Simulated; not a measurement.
# Zr2Ti2As2, HSE06: a self-consistent calculation at fixed positions

Program: an electronic-structure code (development build), plane waves with its own PAW datasets. The cell matches entry 4000091 of the Crystallography Open Database, at 0.973 times its volume per atom.

## Input

Lengths are in Å, energies in eV and positions fractional. Keys for the starting density, mixing and convergence are left out.

```yaml
crystal:
  lattice:
    - [0.0, 3.758717, 0.0]
    - [3.758717, 0.0, 0.0]
    - [1.879359, 1.879359, -7.334493]
  atoms:
    - { symbol: Zr, position: [0.32097, 0.32097, 0.35806] }
    - { symbol: Zr, position: [0.67903, 0.67903, 0.64194] }
    - { symbol: Ti, position: [0.5, 0.0, 0.0] }
    - { symbol: Ti, position: [0.0, 0.5, 0.0] }
    - { symbol: As, position: [0.13029, 0.13029, 0.73942] }
    - { symbol: As, position: [0.86971, 0.86971, 0.26058] }
kpoints:
  mp_grid: { grid: [3, 3, 2], shift: [0, 0, 0] }
magnetization:
  spin_polarized: false
scf:
  occupations: { method: fermi_dirac }
hamiltonian:
  pseudopotentials: { kind: paw }
  xc: hse06
basis:
  ecutwfc: 420
```

## Result

The hybrid ran on the mesh above. Its free energy and density were then corrected to a 5×5×3 mesh, by adding the change that a PBE run showed between the two meshes.

- Free energy: -23091.4184 eV per cell, -3848.5697 eV per atom (its zero depends on the PAW datasets)
- Valence electrons: 78
- k-points at the start of the run: 8
- Spin: not polarised

Electrons near each atom are the smooth valence density's integral over a sphere (radii in Å: Zr 1.40, Ti 1.40, As 1.40). The spheres may overlap, only waves up to 11 Å⁻¹ are summed, and the values aren't ionic charges.

| Atom | Electrons |
|---|---|
| Zr 1 | 10.07 |
| Zr 2 | 10.07 |
| Ti 3 | 11.13 |
| Ti 4 | 11.13 |
| As 5 | 14.53 |
| As 6 | 14.53 |

Long-wave Fourier components of the smooth valence density, as its integral over the cell times exp(-iG·r), in electrons:

| h k l | d, Å | Re | Im |
|---|---|---|---|
| 0 0 1 | 7.335 | 6.83 | 0.00 |
| 0 0 2 | 3.667 | -8.53 | 0.00 |
| 0 1 1 | 3.641 | 9.06 | 0.00 |
| 1 0 1 | 3.641 | 9.06 | 0.00 |
| 0 1 0 | 3.641 | 9.07 | 0.00 |
| 1 0 0 | 3.641 | 9.07 | 0.00 |
| 0 1 2 | 2.980 | -4.25 | 0.00 |
| 0 1 -1 | 2.980 | -4.25 | 0.00 |
| 1 0 2 | 2.980 | -4.25 | 0.00 |
| 1 0 -1 | 2.980 | -4.25 | 0.00 |
| 1 1 1 | 2.658 | 15.6 | 0.00 |
| 1 -1 0 | 2.658 | 15.6 | 0.00 |
| 1 1 0 | 2.499 | -19.2 | 0.00 |
| 1 1 2 | 2.499 | -19.2 | 0.00 |

This state isn't known to be the ground state.
